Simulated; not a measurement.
# Se2InK, r2SCAN with spin-orbit coupling: a self-consistent calculation at fixed positions

Program: an electronic-structure code (development build), plane waves with its own PAW datasets. The cell is a known structure type with other elements put in, at an estimated volume. It was generated, and needn't be a real material.

## Input

Lengths are in Å, energies in eV and positions fractional. Keys for the starting density, mixing and convergence are left out.

```yaml
crystal:
  lattice:
    - [0.0, 3.990497, 0.0]
    - [3.456202, -1.995249, 0.0]
    - [-1.150412, 1.995249, -7.760327]
  atoms:
    - { symbol: Se, position: [0.77273, 0.72715, 0.18169] }
    - { symbol: Se, position: [0.22727, 0.27285, 0.81831] }
    - { symbol: In, position: [0.5, 0.0, 0.0] }
    - { symbol: K, position: [0.0, 0.5, 0.5] }
kpoints:
  mp_grid: { grid: [5, 5, 3], shift: [0.5, 0.5, 0.5] }
magnetization:
  noncollinear: true
  spin_orbit: true
scf:
  occupations: { method: fermi_dirac }
hamiltonian:
  pseudopotentials: { kind: paw_fr }
  xc: r2scan
basis:
  ecutwfc: 500
```

## Result

- Free energy: -18097.8990 eV per cell, -4524.4747 eV per atom (its zero depends on the PAW datasets)
- Energy extrapolated to zero smearing: -18097.8990 eV per cell
- Valence electrons: 54
- k-points at the start of the run: 38
- Spin: spinor wavefunctions, with every site's spin moment under 0.01 μB

Electrons near each atom are the smooth valence density's integral over a sphere (radii in Å: Se 1.40, In 1.40, K 1.40). The spheres may overlap, only waves up to 11 Å⁻¹ are summed, and the values aren't ionic charges.

| Atom | Electrons |
|---|---|
| Se 1 | 15.13 |
| Se 2 | 15.13 |
| In 3 | 11.43 |
| K 4 | 7.83 |

Long-wave Fourier components of the smooth valence density, as the integral over the cell of the density times exp(-iG·r), in electrons:

| h k l | d, Å | Re | Im |
|---|---|---|---|
| 0 0 1 | 7.760 | 16.3 | 0.00 |
| 0 0 2 | 3.880 | -1.49 | 0.00 |
| 0 1 0 | 3.419 | -0.68 | 0.00 |
| 1 0 0 | 3.418 | 0.66 | 0.00 |
| 1 -1 1 | 3.418 | 0.66 | 0.00 |
| 1 0 1 | 3.313 | 8.75 | 0.00 |
| 1 -1 0 | 3.313 | 8.75 | 0.00 |
| 0 1 -1 | 3.313 | -8.75 | 0.00 |
| 0 1 1 | 2.972 | 30.8 | 0.00 |
| 1 0 -1 | 2.971 | -30.8 | 0.00 |
| 1 -1 2 | 2.971 | -30.8 | 0.00 |
| 1 0 2 | 2.775 | 11.2 | 0.00 |
| 1 -1 -1 | 2.775 | 11.2 | 0.00 |
| 0 1 -2 | 2.775 | -11.2 | 0.00 |

This state isn't known to be the ground state.
